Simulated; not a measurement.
# MnPtSb, HSE06: a self-consistent calculation at fixed positions

Program: an electronic-structure code (development build), plane waves with its own PAW datasets. The cell is strained, with displaced atoms. It was generated, and needn't be a real material.

## Input

Lengths are in Å, energies in eV and positions fractional. Keys for the starting density, mixing and convergence are left out.

```yaml
crystal:
  lattice:
    - [-0.050382, 3.003248, 3.132982]
    - [3.022096, 0.020264, 3.062336]
    - [3.048143, 2.958649, -0.005783]
  atoms:
    - { symbol: Mn, position: [0.315345, 0.174649, 0.205291] }
    - { symbol: Pt, position: [0.540847, 0.549115, 0.514047] }
    - { symbol: Sb, position: [0.978297, 0.046829, 0.019416] }
kpoints:
  mp_grid: { grid: [3, 4, 3], shift: [0, 0, 0] }
magnetization:
  spin_polarized: false
scf:
  occupations: { method: fermi_dirac }
hamiltonian:
  pseudopotentials: { kind: paw }
  xc: hse06
basis:
  ecutwfc: 420
```

## Result

The hybrid ran on the mesh above. Its free energy and density were then corrected to a 5×5×5 mesh, by adding the change that a PBE run showed between the two meshes.

- Free energy: -22908.6394 eV per cell, -7636.2131 eV per atom (its zero depends on the PAW datasets)
- Valence electrons: 48
- k-points at the start of the run: 19
- Spin: not polarised

Electrons near each atom are the smooth valence density's integral over a sphere (radii in Å: Mn 1.40, Pt 1.40, Sb 1.40). The spheres may overlap, only waves up to 11 Å⁻¹ are summed, and the values aren't ionic charges.

| Atom | Electrons |
|---|---|
| Mn 1 | 15.21 |
| Pt 2 | 17.14 |
| Sb 3 | 13.26 |

Long-wave Fourier components of the smooth valence density, as its integral over the cell times exp(-iG·r), in electrons:

| h k l | d, Å | Re | Im |
|---|---|---|---|
| 1 0 0 | 3.576 | -6.75 | -5.96 |
| 0 0 1 | 3.506 | 0.77 | -11.0 |
| 1 1 1 | 3.500 | -4.16 | 15.4 |
| 0 1 0 | 3.469 | 3.02 | -9.19 |
| 1 1 0 | 3.099 | 7.71 | -8.15 |
| 0 1 1 | 3.059 | 10.8 | -15.2 |
| 1 0 1 | 2.970 | 8.59 | -2.19 |
| 1 0 -1 | 2.205 | 20.0 | -4.80 |
| 2 1 1 | 2.168 | 18.7 | -7.11 |
| 1 2 1 | 2.151 | 14.9 | -3.49 |
| 1 -1 0 | 2.139 | 18.0 | -3.19 |
| 1 1 2 | 2.123 | 17.3 | -2.55 |
| 0 1 -1 | 2.122 | 21.0 | -1.07 |
| 2 1 0 | 1.885 | 3.85 | 10.6 |

This state isn't known to be the ground state.
